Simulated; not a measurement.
# Sr, r2SCAN: a self-consistent calculation at fixed positions

Program: an electronic-structure code (development build), plane waves with its own PAW datasets. The system is an isolated atom, molecule or cluster in a periodic box.

## Input

Lengths are in Å, energies in eV and positions fractional. Keys for the starting density, mixing and convergence are left out.

```yaml
crystal:
  lattice:
    - [10.954694, 0.0, 0.0]
    - [0.0, 10.439108, 0.0]
    - [0.0, 0.0, 9.828485]
  atoms:
    - { symbol: Sr, position: [0.561939, 0.716804, 0.165575] }
kpoints:
  mp_grid: { grid: [1, 1, 1], shift: [0.0, 0.0, 0.0] }
magnetization:
  spin_polarized: false
scf:
  occupations: { method: fermi_dirac }
  lower_state_search: "off"
hamiltonian:
  pseudopotentials: { kind: paw }
  xc: r2scan
basis:
  ecutwfc: 500
```

## Result

- Free energy: -3553.3730 eV per cell, -3553.3730 eV per atom (its zero depends on the PAW datasets)
- Energy extrapolated to zero smearing: -3553.3729 eV per cell
- Valence electrons: 10
- k-points at the start of the run: 1
- Spin: not polarised

Electrons near each atom are the smooth valence density's integral over a sphere (radii in Å: Sr 1.40). The spheres may overlap, only waves up to 11 Å⁻¹ are summed, and the values aren't ionic charges.

| Atom | Electrons |
|---|---|
| Sr 1 | 7.85 |

Long-wave Fourier components of the smooth valence density, as its integral over the cell times exp(-iG·r), in electrons:

| h k l | d, Å | Re | Im |
|---|---|---|---|
| 1 0 0 | 10.955 | -8.42 | 3.45 |
| 0 1 0 | 10.439 | -1.87 | 8.81 |
| 0 0 1 | 9.829 | 4.49 | -7.67 |
| 1 1 0 | 7.557 | -1.49 | -8.17 |
| 1 -1 0 | 7.557 | 4.67 | 6.86 |
| 1 0 1 | 7.316 | -1.15 | 8.12 |
| 1 0 -1 | 7.316 | -6.52 | -4.97 |
| 0 1 1 | 7.156 | 6.01 | 5.48 |
| 0 1 -1 | 7.156 | -7.72 | 2.57 |
| 1 1 1 | 5.991 | -7.12 | -2.60 |
| 1 1 -1 | 5.991 | 5.74 | -4.94 |
| 1 -1 1 | 5.991 | 7.56 | -0.51 |
| 1 -1 -1 | 5.991 | -3.24 | 6.84 |
| 2 0 0 | 5.477 | 5.18 | -5.11 |

This state isn't known to be the ground state.
